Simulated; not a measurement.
# Cu2Bi2Ge2, PBE0: a self-consistent calculation at fixed positions

Program: an electronic-structure code (development build), plane waves with its own PAW datasets. The cell is a known structure type with other elements put in, at an estimated volume. It was generated, and needn't be a real material.

## Input

Lengths are in Å, energies in eV and positions fractional. Keys for the starting density, mixing and convergence are left out.

```yaml
crystal:
  lattice:
    - [2.20242, 3.814699, 0.0]
    - [-2.20242, 3.814699, 0.0]
    - [0.0, 0.0, 7.358476]
  atoms:
    - { symbol: Cu, position: [0.3333, 0.3334, 0.7119] }
    - { symbol: Cu, position: [0.6666, 0.6667, 0.2119] }
    - { symbol: Bi, position: [0.0, 0.0, 0.0] }
    - { symbol: Bi, position: [0.0, 0.0, 0.5] }
    - { symbol: Ge, position: [0.3333, 0.3334, 0.2752] }
    - { symbol: Ge, position: [0.6666, 0.6667, 0.7752] }
kpoints:
  mp_grid: { grid: [3, 3, 2], shift: [0, 0, 0] }
magnetization:
  spin_polarized: false
scf:
  occupations: { method: fermi_dirac }
hamiltonian:
  pseudopotentials: { kind: paw }
  xc: pbe0
basis:
  ecutwfc: 420
```

## Result

The hybrid ran on the mesh above. Its free energy and density were then corrected to a 5×5×3 mesh, by adding the change that a PBE run showed between the two meshes.

- Free energy: -46632.8170 eV per cell, -7772.1362 eV per atom (its zero depends on the PAW datasets)
- Valence electrons: 96
- k-points at the start of the run: 8
- Spin: not polarised

Electrons near each atom are the smooth valence density's integral over a sphere (radii in Å: Cu 1.40, Bi 1.40, Ge 1.40). The spheres may overlap, only waves up to 11 Å⁻¹ are summed, and the values aren't ionic charges.

| Atom | Electrons |
|---|---|
| Cu 1 | 18.54 |
| Cu 2 | 18.54 |
| Bi 3 | 12.76 |
| Bi 4 | 12.76 |
| Ge 5 | 12.88 |
| Ge 6 | 12.88 |

Long-wave Fourier components of the smooth valence density, as its integral over the cell times exp(-iG·r), in electrons:

| h k l | d, Å | Re | Im |
|---|---|---|---|
| 0 1 0 | 3.815 | -7.34 | 0.01 |
| 1 0 0 | 3.815 | -7.34 | -0.01 |
| 1 1 0 | 3.815 | -7.32 | 0.00 |
| 0 0 2 | 3.679 | -29.5 | -7.85 |
| 0 1 1 | 3.387 | 8.26 | 9.13 |
| 0 1 -1 | 3.387 | -8.27 | 9.12 |
| 1 0 1 | 3.387 | 8.27 | 9.12 |
| 1 0 -1 | 3.387 | -8.26 | 9.13 |
| 1 1 1 | 3.387 | -8.27 | -9.13 |
| 1 1 -1 | 3.387 | 8.27 | -9.13 |
| 0 1 2 | 2.648 | 34.3 | 3.55 |
| 0 1 -2 | 2.648 | 34.3 | -3.55 |
| 1 0 2 | 2.648 | 34.3 | 3.55 |
| 1 0 -2 | 2.648 | 34.3 | -3.55 |

This state isn't known to be the ground state.
